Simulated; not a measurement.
# Ga2P2, a composed functional: a self-consistent calculation at fixed positions

Program: an electronic-structure code (development build), plane waves with its own PAW datasets. The cell is a known structure type with other elements put in, at an estimated volume, with no exact symmetry. It was generated, and needn't be a real material.

## Input

Lengths are in Å, energies in eV and positions fractional. Keys for the starting density, mixing and convergence are left out.

```yaml
crystal:
  lattice:
    - [-2.68047387, 5.39856512, 2.65554298]
    - [2.67970242, -0.01211864, 2.67900781]
    - [2.73691441, 2.76216765, -0.06933064]
  atoms:
    - { symbol: Ga, position: [0.999635, 0.93476, 0.021306] }
    - { symbol: Ga, position: [0.499947, 0.508148, 0.913093] }
    - { symbol: P, position: [0.099587, 0.32135, 0.290973] }
    - { symbol: P, position: [0.650799, 0.875441, 0.208601] }
kpoints:
  mp_grid: { grid: [3, 6, 6], shift: [0.5, 0.5, 0.5] }
magnetization:
  spin_polarized: false
scf:
  occupations: { method: fermi_dirac }
  lower_state_search: "off"
hamiltonian:
  pseudopotentials: { kind: paw }
  xc: { exchange: { b88: 0.72, slater: 0.28 }, correlation: pbe }
basis:
  ecutwfc: 420
```

## Result

- Free energy: -9009.5877 eV per cell, -2252.3969 eV per atom (its zero depends on the PAW datasets)
- Energy extrapolated to zero smearing: -9009.5872 eV per cell
- Valence electrons: 36
- k-points at the start of the run: 54
- Spin: not polarised

Electrons near each atom are the smooth valence density's integral over a sphere (radii in Å: Ga 1.40, P 1.39). The spheres may overlap, only waves up to 11 Å⁻¹ are summed, and the values aren't ionic charges.

| Atom | Electrons |
|---|---|
| Ga 1 | 12.57 |
| Ga 2 | 12.13 |
| P 3 | 4.68 |
| P 4 | 4.75 |

Long-wave Fourier components of the smooth valence density, as its integral over the cell times exp(-iG·r), in electrons:

| h k l | d, Å | Re | Im |
|---|---|---|---|
| 1 0 0 | 6.212 | 0.87 | 0.94 |
| 1 0 1 | 3.342 | 1.04 | -5.89 |
| 0 1 0 | 3.268 | -0.19 | 3.84 |
| 0 1 1 | 3.259 | 1.00 | -1.60 |
| 0 0 1 | 3.212 | 17.4 | -0.47 |
| 1 -1 0 | 3.123 | 18.4 | 0.69 |
| 2 0 0 | 3.106 | 18.4 | -3.65 |
| 1 1 1 | 3.105 | 16.4 | 10.7 |
| 2 0 1 | 2.732 | 13.0 | 3.35 |
| 1 -1 -1 | 2.708 | 13.1 | -5.89 |
| 1 1 0 | 2.707 | 13.8 | 2.57 |
| 1 0 -1 | 2.530 | 0.53 | 6.05 |
| 2 -1 0 | 2.475 | -0.80 | -3.33 |
| 2 1 1 | 2.461 | 0.29 | -1.29 |

This state isn't known to be the ground state.
